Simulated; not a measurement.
# Mo2Te2Co2, HSE06: a self-consistent calculation at fixed positions

Program: an electronic-structure code (development build), plane waves with its own PAW datasets. The cell matches entry 1521136 of the Crystallography Open Database, at 1.046 times its volume per atom.

## Input

Lengths are in Å, energies in eV and positions fractional. Keys for the starting density, mixing and convergence are left out.

```yaml
crystal:
  lattice:
    - [5.322103, 0.0, 0.0]
    - [0.0, 5.128026, 0.0]
    - [0.0, 0.0, 8.976278]
  atoms:
    - { symbol: Mo, position: [0.0, 0.0, 0.5498], spin: 2.0 }
    - { symbol: Mo, position: [0.5, 0.5, 0.4502], spin: 2.0 }
    - { symbol: Te, position: [0.0, 0.0, 0.0127] }
    - { symbol: Te, position: [0.5, 0.5, 0.9873] }
    - { symbol: Co, position: [0.0, 0.5, 0.2725], spin: 3.0 }
    - { symbol: Co, position: [0.5, 0.0, 0.7275], spin: 3.0 }
kpoints:
  mp_grid: { grid: [2, 2, 1], shift: [0, 0, 0] }
magnetization:
  spin_polarized: true
scf:
  occupations: { method: fermi_dirac }
hamiltonian:
  pseudopotentials: { kind: paw }
  xc: hse06
basis:
  ecutwfc: 420
```

## Result

The hybrid ran on the mesh above. Its free energy and density were then corrected to a 4×4×2 mesh, by adding the change that a PBE run showed between the two meshes.

- Free energy: -34122.1233 eV per cell, -5687.0206 eV per atom (its zero depends on the PAW datasets)
- Valence electrons: 94
- Spin: collinear
- Total spin moment of the cell: about 0.0 μB

Electrons near each atom are the smooth valence density's integral over a sphere (radii in Å: Mo 1.40, Te 1.40, Co 1.39). The spheres may overlap, only waves up to 11 Å⁻¹ are summed, and the values aren't ionic charges. The spin moments are the program's own, from other spheres that don't overlap.

| Atom | Electrons | Spin moment, μB |
|---|---|---|
| Mo 1 | 12.10 | 3.83 |
| Mo 2 | 12.10 | -3.83 |
| Te 3 | 13.81 | -0.11 |
| Te 4 | 13.81 | 0.11 |
| Co 5 | 15.57 | 2.79 |
| Co 6 | 15.57 | -2.79 |

Long-wave Fourier components of the smooth valence density, as its integral over the cell times exp(-iG·r), in electrons:

| h k l | d, Å | Re | Im |
|---|---|---|---|
| 0 0 1 | 8.976 | 0.55 | 0.00 |
| 1 0 1 | 4.578 | 0.00 | -24.2 |
| 1 0 -1 | 4.578 | 0.00 | 24.2 |
| 0 0 2 | 4.488 | 13.3 | 0.00 |
| 0 1 1 | 4.453 | 0.00 | 32.9 |
| 0 1 -1 | 4.453 | 0.00 | -32.9 |
| 1 1 0 | 3.693 | 13.1 | 0.00 |
| 1 -1 0 | 3.693 | 13.1 | 0.00 |
| 1 0 2 | 3.431 | 0.00 | -5.96 |
| 1 0 -2 | 3.431 | 0.00 | 5.96 |
| 1 1 1 | 3.415 | 8.00 | 0.00 |
| 1 1 -1 | 3.415 | 8.00 | 0.00 |
| 1 -1 1 | 3.415 | 8.00 | 0.00 |
| 1 -1 -1 | 3.415 | 8.00 | 0.00 |

This state isn't known to be the ground state.
